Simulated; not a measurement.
# As2Sb2Be2, a composed functional: a self-consistent calculation at fixed positions

Program: an electronic-structure code (development build), plane waves with its own PAW datasets. The cell is a known structure type with other elements put in, at an estimated volume. It was generated, and needn't be a real material.

## Input

Lengths are in Å, energies in eV and positions fractional. Keys for the starting density, mixing and convergence are left out.

```yaml
crystal:
  lattice:
    - [4.180563, 0.0, 0.0]
    - [0.0, 4.180563, 0.0]
    - [0.0, 0.0, 6.934896]
  atoms:
    - { symbol: As, position: [0.0, 0.5, 0.7783] }
    - { symbol: As, position: [0.5, 0.0, 0.2217] }
    - { symbol: Sb, position: [0.0, 0.5, 0.353] }
    - { symbol: Sb, position: [0.5, 0.0, 0.647] }
    - { symbol: Be, position: [0.0, 0.0, 0.0] }
    - { symbol: Be, position: [0.5, 0.5, 0.0] }
kpoints:
  mp_grid: { grid: [3, 3, 2], shift: [0, 0, 0] }
magnetization:
  spin_polarized: false
scf:
  occupations: { method: fermi_dirac }
hamiltonian:
  pseudopotentials: { kind: paw }
  xc: { exchange: pbe, correlation: pbe, exx: { coeff: 0.402 } }
basis:
  ecutwfc: 420
```

## Result

The hybrid ran on the mesh above. Its free energy and density were then corrected to a 4×4×3 mesh, by adding the change that a PBE run showed between the two meshes.

- Free energy: -22878.3869 eV per cell, -3813.0645 eV per atom (its zero depends on the PAW datasets)
- Valence electrons: 64
- k-points at the start of the run: 6
- Spin: not polarised

Electrons near each atom are the smooth valence density's integral over a sphere (radii in Å: As 1.40, Sb 1.40, Be 1.31). The spheres may overlap, only waves up to 11 Å⁻¹ are summed, and the values aren't ionic charges.

| Atom | Electrons |
|---|---|
| As 1 | 13.98 |
| As 2 | 13.98 |
| Sb 3 | 12.84 |
| Sb 4 | 12.84 |
| Be 5 | 1.46 |
| Be 6 | 1.46 |

Long-wave Fourier components of the smooth valence density, as its integral over the cell times exp(-iG·r), in electrons:

| h k l | d, Å | Re | Im |
|---|---|---|---|
| 0 0 1 | 6.935 | -8.07 | 0.00 |
| 0 1 1 | 3.580 | 0.00 | -5.92 |
| 0 1 -1 | 3.580 | 0.00 | 5.92 |
| 1 0 1 | 3.580 | 0.00 | 5.92 |
| 1 0 -1 | 3.580 | 0.00 | -5.92 |
| 0 0 2 | 3.467 | -24.4 | 0.00 |
| 1 1 0 | 2.956 | -36.3 | 0.00 |
| 1 -1 0 | 2.956 | -36.3 | 0.00 |
| 1 1 1 | 2.719 | 7.01 | 0.00 |
| 1 1 -1 | 2.719 | 7.01 | 0.00 |
| 1 -1 1 | 2.719 | 7.01 | 0.00 |
| 1 -1 -1 | 2.719 | 7.01 | 0.00 |
| 0 1 2 | 2.669 | 0.00 | -21.6 |
| 0 1 -2 | 2.669 | 0.00 | 21.6 |

This state isn't known to be the ground state.
